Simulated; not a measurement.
# ScCu2GaI4Ag4, r2SCAN: a self-consistent calculation at fixed positions

Program: an electronic-structure code (development build), plane waves with its own PAW datasets. The cell is a stack of two films. It was generated, and needn't be a real material.

## Input

Lengths are in Å, energies in eV and positions fractional. Keys for the starting density, mixing and convergence are left out.

```yaml
crystal:
  lattice:
    - [4.326102, 0.095961, -0.066571]
    - [2.079945, -3.909104, -0.018851]
    - [-0.292417, -0.073215, 19.661685]
  atoms:
    - { symbol: Sc, position: [0.837971, 0.902627, 0.026425] }
    - { symbol: Cu, position: [0.792631, 0.929422, 0.143063] }
    - { symbol: Cu, position: [0.142047, 0.297812, 0.060735] }
    - { symbol: Ga, position: [0.488053, 0.581698, 0.106335] }
    - { symbol: I, position: [0.080809, 0.415479, 0.450908] }
    - { symbol: I, position: [0.107584, 0.360353, 0.845282] }
    - { symbol: I, position: [0.402043, 0.727008, 0.247661] }
    - { symbol: I, position: [0.38368, 0.753859, 0.661096] }
    - { symbol: Ag, position: [0.118673, 0.37783, 0.298962] }
    - { symbol: Ag, position: [0.087015, 0.3945, 0.708997] }
    - { symbol: Ag, position: [0.445817, 0.730824, 0.500903] }
    - { symbol: Ag, position: [0.428254, 0.683346, 0.910876] }
kpoints:
  mp_grid: { grid: [5, 5, 1], shift: [0.0, 0.5, 0.0] }
magnetization:
  spin_polarized: false
scf:
  occupations: { method: fermi_dirac }
  lower_state_search: "off"
hamiltonian:
  pseudopotentials: { kind: paw }
  xc: r2scan
basis:
  ecutwfc: 500
```

## Result

- Free energy: -79721.2214 eV per cell, -6643.4351 eV per atom (its zero depends on the PAW datasets)
- Energy extrapolated to zero smearing: -79721.1734 eV per cell
- Valence electrons: 206
- k-points at the start of the run: 13
- Spin: not polarised

Electrons near each atom are the smooth valence density's integral over a sphere (radii in Å: Sc 1.40, Cu 1.40, Ga 1.40, I 1.40, Ag 1.40). The spheres may overlap, only waves up to 11 Å⁻¹ are summed, and the values aren't ionic charges.

| Atom | Electrons |
|---|---|
| Sc 1 | 9.57 |
| Cu 2 | 18.50 |
| Cu 3 | 18.54 |
| Ga 4 | 12.05 |
| I 5 | 15.16 |
| I 6 | 15.15 |
| I 7 | 15.19 |
| I 8 | 15.17 |
| Ag 9 | 18.05 |
| Ag 10 | 18.12 |
| Ag 11 | 18.01 |
| Ag 12 | 17.97 |

Long-wave Fourier components of the smooth valence density, as its integral over the cell times exp(-iG·r), in electrons:

| h k l | d, Å | Re | Im |
|---|---|---|---|
| 0 0 1 | 19.654 | 21.5 | -15.0 |
| 0 0 2 | 9.827 | 1.44 | -19.2 |
| 0 0 3 | 6.551 | -8.01 | -16.0 |
| 0 0 4 | 4.914 | 1.61 | 6.08 |
| 0 1 0 | 3.954 | -43.2 | 18.6 |
| 0 0 5 | 3.931 | -73.4 | -42.4 |
| 0 1 1 | 3.881 | 14.8 | -15.9 |
| 0 1 -1 | 3.872 | 9.02 | 5.35 |
| 1 0 0 | 3.863 | 5.46 | -49.0 |
| 1 0 -1 | 3.812 | -9.70 | 13.4 |
| 1 0 1 | 3.769 | 17.5 | 13.5 |
| 1 1 0 | 3.726 | -27.7 | -31.7 |
| 0 1 2 | 3.676 | 21.9 | -12.8 |
| 1 1 -1 | 3.676 | -12.8 | 16.8 |

This state isn't known to be the ground state.
